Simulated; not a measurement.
# Zn12S11, r2SCAN: a self-consistent calculation at fixed positions

Program: an electronic-structure code (development build), plane waves with its own PAW datasets. The cell is a crystal's, with a point defect. It was generated, and needn't be a real material.

## Input

Lengths are in Å, energies in eV and positions fractional. Keys for the starting density, mixing and convergence are left out.

```yaml
crystal:
  lattice:
    - [0.0, 5.36101055, 5.36101055]
    - [5.36101055, 0.0, 5.36101055]
    - [8.04151582, 8.04151582, 0.0]
  atoms:
    - { symbol: Zn, position: [0.0, 0.0, 0.0] }
    - { symbol: Zn, position: [0.0, 0.0, 0.333333333] }
    - { symbol: Zn, position: [0.0, 0.0, 0.666666667] }
    - { symbol: Zn, position: [0.0, 0.5, 0.0] }
    - { symbol: Zn, position: [0.0, 0.5, 0.333333333] }
    - { symbol: Zn, position: [0.0, 0.5, 0.666666667], spin: 0.25 }
    - { symbol: Zn, position: [0.5, 0.0, 0.0] }
    - { symbol: Zn, position: [0.5, 0.0, 0.333333333] }
    - { symbol: Zn, position: [0.5, 0.0, 0.666666667], spin: 0.25 }
    - { symbol: Zn, position: [0.5, 0.5, 0.0], spin: 0.25 }
    - { symbol: Zn, position: [0.5, 0.5, 0.333333333] }
    - { symbol: Zn, position: [0.5, 0.5, 0.666666667], spin: 0.25 }
    - { symbol: S, position: [0.125, 0.125, 0.083333333] }
    - { symbol: S, position: [0.125, 0.125, 0.416666667] }
    - { symbol: S, position: [0.125, 0.125, 0.75] }
    - { symbol: S, position: [0.125, 0.625, 0.083333333] }
    - { symbol: S, position: [0.125, 0.625, 0.416666667] }
    - { symbol: S, position: [0.125, 0.625, 0.75] }
    - { symbol: S, position: [0.625, 0.125, 0.083333333] }
    - { symbol: S, position: [0.625, 0.125, 0.416666667] }
    - { symbol: S, position: [0.625, 0.125, 0.75] }
    - { symbol: S, position: [0.625, 0.625, 0.083333333] }
    - { symbol: S, position: [0.625, 0.625, 0.416666667] }
kpoints:
  mp_grid: { grid: [3, 3, 2], shift: [0.5, 0.5, 0.5] }
magnetization:
  spin_polarized: true
scf:
  occupations: { method: fermi_dirac }
hamiltonian:
  pseudopotentials: { kind: paw }
  xc: r2scan
basis:
  ecutwfc: 500
total_charge: 1
```

## Result

- Free energy: -49897.6973 eV per cell, -2169.4651 eV per atom (its zero depends on the PAW datasets)
- Energy extrapolated to zero smearing: -49897.6682 eV per cell
- Valence electrons: 209
- k-points at the start of the run: 6
- Spin: collinear, with every site's spin moment under 0.01 μB

Electrons near each atom are the smooth valence density's integral over a sphere (radii in Å: Zn 1.40, S 1.32). The spheres may overlap, only waves up to 11 Å⁻¹ are summed, and the values aren't ionic charges.

| Atom | Electrons |
|---|---|
| Zn 1 | 11.53 |
| Zn 2 | 11.52 |
| Zn 3 | 11.52 |
| Zn 4 | 11.52 |
| Zn 5 | 11.52 |
| Zn 6 | 11.30 |
| Zn 7 | 11.52 |
| Zn 8 | 11.52 |
| Zn 9 | 11.30 |
| Zn 10 | 11.29 |
| Zn 11 | 11.51 |
| Zn 12 | 11.30 |
| S 13 | 5.48 |
| S 14 | 5.49 |
| S 15 | 5.46 |
| S 16 | 5.47 |
| S 17 | 5.47 |
| S 18 | 5.46 |
| S 19 | 5.47 |
| S 20 | 5.47 |
| S 21 | 5.46 |
| S 22 | 5.47 |
| S 23 | 5.47 |

Long-wave Fourier components of the smooth valence density, as its integral over the cell times exp(-iG·r), in electrons:

| h k l | d, Å | Re | Im |
|---|---|---|---|
| 0 0 1 | 9.286 | 0.01 | -5.65 |
| 1 1 1 | 6.566 | -5.19 | 0.02 |
| 0 1 0 | 6.190 | 3.66 | -3.62 |
| 1 0 0 | 6.190 | 3.66 | -3.62 |
| 0 1 1 | 6.190 | 3.56 | 3.56 |
| 1 0 1 | 6.190 | 3.56 | 3.56 |
| 1 1 0 | 5.361 | 0.00 | 4.73 |
| 1 1 2 | 5.361 | -0.04 | -4.80 |
| 0 0 2 | 4.643 | 4.53 | 0.06 |
| 0 1 -1 | 4.504 | -3.00 | -3.03 |
| 1 0 -1 | 4.504 | -3.00 | -3.03 |
| 0 1 2 | 4.504 | -3.01 | 3.01 |
| 1 0 2 | 4.504 | -3.01 | 3.01 |
| 1 -1 0 | 3.791 | -3.66 | 0.00 |

This state isn't known to be the ground state.
